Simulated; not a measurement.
# Cr2O2Br2, PBE +U: a self-consistent calculation at fixed positions

Program: an electronic-structure code (development build), plane waves with its own PAW datasets. The cell is strained, with displaced atoms. It was generated, and needn't be a real material.

## Input

Lengths are in Å, energies in eV and positions fractional. Keys for the starting density, mixing and convergence are left out.

```yaml
crystal:
  lattice:
    - [3.737384, -0.060563, 0.017486]
    - [-0.05067, 3.213103, -0.033698]
    - [0.037841, -0.087163, 8.443263]
  atoms:
    - { symbol: Cr, position: [0.232429, 0.234962, 0.105718] }
    - { symbol: Cr, position: [0.746973, 0.738523, 0.895973] }
    - { symbol: O, position: [0.241861, 0.76601, 0.967237] }
    - { symbol: O, position: [0.744549, 0.250352, 0.045748] }
    - { symbol: Br, position: [0.257444, 0.761736, 0.312552] }
    - { symbol: Br, position: [0.742149, 0.246592, 0.683414] }
kpoints:
  mp_grid: { grid: [5, 6, 2], shift: [0.5, 0.0, 0.5] }
magnetization:
  spin_polarized: true
scf:
  occupations: { method: fermi_dirac }
hamiltonian:
  pseudopotentials: { kind: paw }
  xc: pbe
  hubbard:
    projectors: all-electron-ortho-atomic
    sites: [{ species: Cr, l: d, u_eff: 6.97 }]
basis:
  ecutwfc: 420
```

## Result

- Free energy: -13451.8295 eV per cell, -2241.9716 eV per atom (its zero depends on the PAW datasets)
- Energy extrapolated to zero smearing: -13451.8295 eV per cell
- Valence electrons: 54
- k-points at the start of the run: 30
- Spin: collinear
- Total spin moment of the cell: about 6.0 μB

Electrons near each atom are the smooth valence density's integral over a sphere (radii in Å: Cr 1.40, O 0.95, Br 1.40). The spheres may overlap, only waves up to 11 Å⁻¹ are summed, and the values aren't ionic charges. The spin moments are the program's own, from other spheres that don't overlap.

| Atom | Electrons | Spin moment, μB |
|---|---|---|
| Cr 1 | 14.12 | 2.46 |
| Cr 2 | 13.81 | 2.57 |
| O 3 | 5.85 | -0.10 |
| O 4 | 5.82 | -0.12 |
| Br 5 | 6.27 | -0.07 |
| Br 6 | 6.23 | -0.08 |

Long-wave Fourier components of the smooth valence density, as its integral over the cell times exp(-iG·r), in electrons:

| h k l | d, Å | Re | Im |
|---|---|---|---|
| 0 0 1 | 8.442 | 26.9 | -0.65 |
| 0 0 2 | 4.221 | 8.40 | -0.97 |
| 1 0 0 | 3.736 | 0.67 | 0.05 |
| 1 0 1 | 3.427 | -15.4 | -0.76 |
| 1 0 -1 | 3.405 | 17.1 | 0.64 |
| 0 1 0 | 3.211 | 0.99 | -0.01 |
| 0 1 -1 | 3.022 | 8.63 | 1.20 |
| 0 1 1 | 2.981 | -7.66 | -0.78 |
| 0 0 3 | 2.814 | 4.04 | -0.49 |
| 1 0 2 | 2.810 | -9.10 | -0.97 |
| 1 0 -2 | 2.785 | 9.99 | 0.87 |
| 0 1 -2 | 2.582 | 23.2 | 1.49 |
| 0 1 2 | 2.531 | -22.2 | -0.68 |
| 1 -1 0 | 2.474 | 4.72 | -1.16 |

This state isn't known to be the ground state.
